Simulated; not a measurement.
# Pt3Pb, a composed functional: a self-consistent calculation at fixed positions

Program: an electronic-structure code (development build), plane waves with its own PAW datasets. The cell matches entry 1523554 of the Crystallography Open Database, at 1.009 times its volume per atom.

## Input

Lengths are in Å, energies in eV and positions fractional. Keys for the starting density, mixing and convergence are left out.

```yaml
crystal:
  lattice:
    - [4.06972243, 0.0, 0.0]
    - [0.0, 4.06972243, 0.0]
    - [0.0, 0.0, 4.06972243]
  atoms:
    - { symbol: Pt, position: [0.0, 0.5, 0.5] }
    - { symbol: Pt, position: [0.5, 0.0, 0.5] }
    - { symbol: Pt, position: [0.5, 0.5, 0.0] }
    - { symbol: Pb, position: [0.0, 0.0, 0.0] }
kpoints:
  mp_grid: { grid: [5, 5, 5], shift: [0.5, 0.5, 0.5] }
magnetization:
  spin_polarized: false
scf:
  occupations: { method: fermi_dirac }
  lower_state_search: "off"
hamiltonian:
  pseudopotentials: { kind: paw }
  xc: { exchange: b88, correlation: pbe }
basis:
  ecutwfc: 420
```

## Result

- Free energy: -49640.4326 eV per cell, -12410.1081 eV per atom (its zero depends on the PAW datasets)
- Energy extrapolated to zero smearing: -49640.4131 eV per cell
- Valence electrons: 68
- k-points at the start of the run: 10
- Spin: not polarised

Electrons near each atom are the smooth valence density's integral over a sphere (radii in Å: Pt 1.40, Pb 1.40). The spheres may overlap, only waves up to 11 Å⁻¹ are summed, and the values aren't ionic charges.

| Atom | Electrons |
|---|---|
| Pt 1 | 17.03 |
| Pt 2 | 17.03 |
| Pt 3 | 17.03 |
| Pb 4 | 12.20 |

Long-wave Fourier components of the smooth valence density, as its integral over the cell times exp(-iG·r), in electrons:

| h k l | d, Å | Re | Im |
|---|---|---|---|
| 0 0 1 | 4.070 | -3.93 | 0.00 |
| 0 1 0 | 4.070 | -3.93 | 0.00 |
| 1 0 0 | 4.070 | -3.93 | 0.00 |
| 0 1 1 | 2.878 | -3.31 | 0.00 |
| 0 1 -1 | 2.878 | -3.31 | 0.00 |
| 1 0 1 | 2.878 | -3.31 | 0.00 |
| 1 0 -1 | 2.878 | -3.31 | 0.00 |
| 1 1 0 | 2.878 | -3.31 | 0.00 |
| 1 -1 0 | 2.878 | -3.31 | 0.00 |
| 1 1 1 | 2.350 | 30.1 | 0.00 |
| 1 1 -1 | 2.350 | 30.1 | 0.00 |
| 1 -1 1 | 2.350 | 30.1 | 0.00 |
| 1 -1 -1 | 2.350 | 30.1 | 0.00 |
| 0 0 2 | 2.035 | 24.1 | 0.00 |

This state isn't known to be the ground state.
